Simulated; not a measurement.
# Li2SnSIn2, r2SCAN: a self-consistent calculation at fixed positions

Program: an electronic-structure code (development build), plane waves with its own PAW datasets. The cell is a crystal's, with a point defect. It was generated, and needn't be a real material.

## Input

Lengths are in Å, energies in eV and positions fractional. Keys for the starting density, mixing and convergence are left out.

```yaml
crystal:
  lattice:
    - [-3.302625, -0.017325, 3.244563]
    - [3.268495, 0.046838, 3.210432]
    - [0.064162, 6.542742, 0.029513]
  atoms:
    - { symbol: Li, position: [0.020604, 0.012779, 0.499018] }
    - { symbol: Li, position: [0.530034, 0.513648, 0.985196] }
    - { symbol: Sn, position: [0.000488, 0.005182, 0.017339] }
    - { symbol: S, position: [0.514204, 0.490111, 0.492725] }
    - { symbol: In, position: [0.019049, 0.513637, 0.250466] }
    - { symbol: In, position: [0.479819, 0.001875, 0.772609] }
kpoints:
  mp_grid: { grid: [4, 4, 3], shift: [0.0, 0.5, 0.0] }
magnetization:
  spin_polarized: false
scf:
  occupations: { method: fermi_dirac }
  lower_state_search: "off"
hamiltonian:
  pseudopotentials: { kind: paw }
  xc: r2scan
total_charge: -1
basis:
  ecutwfc: 500
```

## Result

- Free energy: -18571.2966 eV per cell, -3095.2161 eV per atom (its zero depends on the PAW datasets)
- Energy extrapolated to zero smearing: -18571.2514 eV per cell
- Valence electrons: 53
- k-points at the start of the run: 24
- Spin: not polarised

Electrons near each atom are the smooth valence density's integral over a sphere (radii in Å: Li 1.40, Sn 1.40, S 1.32, In 1.40). The spheres may overlap, only waves up to 11 Å⁻¹ are summed, and the values aren't ionic charges.

| Atom | Electrons |
|---|---|
| Li 1 | 2.58 |
| Li 2 | 2.70 |
| Sn 3 | 12.47 |
| S 4 | 5.23 |
| In 5 | 11.64 |
| In 6 | 11.65 |

Long-wave Fourier components of the smooth valence density, as its integral over the cell times exp(-iG·r), in electrons:

| h k l | d, Å | Re | Im |
|---|---|---|---|
| 0 0 1 | 6.542 | 8.67 | -1.45 |
| 1 0 0 | 4.629 | 6.54 | -1.99 |
| 0 1 0 | 4.580 | 6.60 | 0.14 |
| 1 0 -1 | 3.792 | 7.97 | 19.1 |
| 0 1 1 | 3.788 | 11.3 | 17.0 |
| 1 0 1 | 3.766 | 8.02 | -18.7 |
| 0 1 -1 | 3.717 | 9.64 | -16.4 |
| 1 -1 0 | 3.285 | -0.70 | -1.33 |
| 0 0 2 | 3.271 | -0.63 | 1.11 |
| 1 1 0 | 3.227 | -0.63 | -0.61 |
| 1 -1 -1 | 2.959 | 3.17 | 1.10 |
| 1 -1 1 | 2.913 | 5.67 | -0.30 |
| 1 1 1 | 2.905 | 6.71 | -1.30 |
| 1 1 -1 | 2.884 | 1.97 | 0.42 |

This state isn't known to be the ground state.
